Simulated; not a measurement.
# Nb4Ir4Ge4, a composed functional: a self-consistent calculation at fixed positions

Program: an electronic-structure code (development build), plane waves with its own PAW datasets. The cell is strained, with displaced atoms. It was generated, and needn't be a real material.

## Input

Lengths are in Å, energies in eV and positions fractional. Keys for the starting density, mixing and convergence are left out.

```yaml
crystal:
  lattice:
    - [6.165452, 0.105103, 0.010149]
    - [0.063375, 3.890305, -0.014303]
    - [0.011652, -0.027235, 7.221882]
  atoms:
    - { symbol: Nb, position: [0.981379, 0.262295, 0.680832] }
    - { symbol: Nb, position: [0.514693, 0.739078, 0.194139] }
    - { symbol: Nb, position: [0.489095, 0.249949, 0.822271] }
    - { symbol: Nb, position: [0.011335, 0.734351, 0.325186] }
    - { symbol: Ir, position: [0.348081, 0.25184, 0.440305] }
    - { symbol: Ir, position: [0.145354, 0.753055, 0.931385] }
    - { symbol: Ir, position: [0.846796, 0.272814, 0.0509] }
    - { symbol: Ir, position: [0.645063, 0.736274, 0.560831] }
    - { symbol: Ge, position: [0.750638, 0.259323, 0.364885] }
    - { symbol: Ge, position: [0.759415, 0.758089, 0.873758] }
    - { symbol: Ge, position: [0.249858, 0.273221, 0.12733] }
    - { symbol: Ge, position: [0.256234, 0.746244, 0.619926] }
kpoints:
  mp_grid: { grid: [3, 5, 3], shift: [0.5, 0.0, 0.0] }
magnetization:
  spin_polarized: false
scf:
  occupations: { method: cold, width: 0.1007 }
  lower_state_search: "off"
hamiltonian:
  pseudopotentials: { kind: paw }
  xc: { exchange: r2scan, correlation: pbe }
basis:
  ecutwfc: 500
```

## Result

- Free energy: -83253.7799 eV per cell, -6937.8150 eV per atom (its zero depends on the PAW datasets)
- Energy extrapolated to zero smearing: -83253.7833 eV per cell
- Valence electrons: 176
- k-points at the start of the run: 23
- Spin: not polarised

Electrons near each atom are the smooth valence density's integral over a sphere (radii in Å: Nb 1.40, Ir 1.40, Ge 1.40). The spheres may overlap, only waves up to 11 Å⁻¹ are summed, and the values aren't ionic charges.

| Atom | Electrons |
|---|---|
| Nb 1 | 11.48 |
| Nb 2 | 11.49 |
| Nb 3 | 11.45 |
| Nb 4 | 11.51 |
| Ir 5 | 16.52 |
| Ir 6 | 16.46 |
| Ir 7 | 16.52 |
| Ir 8 | 16.49 |
| Ge 9 | 13.96 |
| Ge 10 | 14.08 |
| Ge 11 | 13.89 |
| Ge 12 | 14.05 |

Long-wave Fourier components of the smooth valence density, as the integral over the cell of the density times exp(-iG·r), in electrons:

| h k l | d, Å | Re | Im |
|---|---|---|---|
| 0 0 1 | 7.222 | -0.97 | 0.51 |
| 1 0 0 | 6.163 | 0.17 | 0.80 |
| 1 0 1 | 4.696 | 14.3 | 3.30 |
| 1 0 -1 | 4.680 | 14.7 | 0.43 |
| 0 1 0 | 3.889 | -6.81 | 0.18 |
| 0 0 2 | 3.611 | 11.7 | 3.29 |
| 0 1 -1 | 3.435 | 18.1 | -4.61 |
| 0 1 1 | 3.413 | -18.1 | 0.80 |
| 1 1 0 | 3.339 | -0.58 | -0.15 |
| 1 -1 0 | 3.240 | -1.19 | -0.85 |
| 1 0 2 | 3.120 | -13.9 | 0.98 |
| 1 0 -2 | 3.111 | 15.8 | -2.94 |
| 2 0 0 | 3.081 | -24.1 | 1.72 |
| 1 1 -1 | 3.036 | 1.90 | 1.58 |

This state isn't known to be the ground state.
